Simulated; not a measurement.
# Ir2As6, PBEsol: a self-consistent calculation at fixed positions

Program: an electronic-structure code (development build), plane waves with its own PAW datasets. The cell is a known structure type with other elements put in, then strained and with its atoms displaced. It was generated, and needn't be a real material.

## Input

Lengths are in Å, energies in eV and positions fractional. Keys for the starting density, mixing and convergence are left out.

```yaml
crystal:
  lattice:
    - [5.407345, 0.042698, -0.06064]
    - [0.042698, 5.259366, -0.064482]
    - [-0.06064, -0.064482, 5.387099]
  atoms:
    - { symbol: Ir, position: [0.993291, 0.003687, 0.999156] }
    - { symbol: Ir, position: [0.496368, 0.492002, 0.501496] }
    - { symbol: As, position: [0.240377, 0.001176, 0.492225] }
    - { symbol: As, position: [0.502657, 0.754364, 0.996083] }
    - { symbol: As, position: [0.738825, 0.000164, 0.500835] }
    - { symbol: As, position: [0.503357, 0.271146, 0.018526] }
    - { symbol: As, position: [0.999368, 0.494251, 0.744342] }
    - { symbol: As, position: [0.984998, 0.516291, 0.253078] }
kpoints:
  mp_grid: { grid: [4, 4, 4], shift: [0.0, 0.0, 0.0] }
magnetization:
  spin_polarized: false
scf:
  occupations: { method: methfessel_paxton, width: 0.171 }
  lower_state_search: "off"
hamiltonian:
  pseudopotentials: { kind: paw }
  xc: pbesol
basis:
  ecutwfc: 420
```

## Result

- Free energy: -52471.7865 eV per cell, -6558.9733 eV per atom (its zero depends on the PAW datasets)
- Energy extrapolated to zero smearing: -52471.7848 eV per cell
- Valence electrons: 124
- k-points at the start of the run: 36
- Spin: not polarised

Electrons near each atom are the smooth valence density's integral over a sphere (radii in Å: Ir 1.40, As 1.40). The spheres may overlap, only waves up to 11 Å⁻¹ are summed, and the values aren't ionic charges.

| Atom | Electrons |
|---|---|
| Ir 1 | 15.60 |
| Ir 2 | 15.64 |
| As 3 | 13.78 |
| As 4 | 13.82 |
| As 5 | 13.79 |
| As 6 | 13.83 |
| As 7 | 13.78 |
| As 8 | 13.79 |

Long-wave Fourier components of the smooth valence density, as its integral over the cell times exp(-iG·r), in electrons:

| h k l | d, Å | Re | Im |
|---|---|---|---|
| 1 0 0 | 5.406 | -0.18 | 2.02 |
| 0 0 1 | 5.385 | -0.78 | -1.54 |
| 0 1 0 | 5.258 | -1.25 | -0.19 |
| 1 0 -1 | 3.858 | 0.49 | 0.18 |
| 0 1 -1 | 3.808 | 0.76 | 1.00 |
| 1 1 0 | 3.799 | 2.34 | 0.61 |
| 1 0 1 | 3.773 | 1.25 | 2.17 |
| 1 -1 0 | 3.740 | 2.52 | -1.34 |
| 0 1 1 | 3.718 | 0.62 | 0.18 |
| 1 1 -1 | 3.153 | 0.50 | -0.67 |
| 1 -1 1 | 3.074 | -2.68 | 0.88 |
| 1 -1 -1 | 3.069 | 5.83 | 1.30 |
| 1 1 1 | 3.057 | 3.16 | -0.78 |
| 2 0 0 | 2.703 | 36.2 | -0.14 |

This state isn't known to be the ground state.
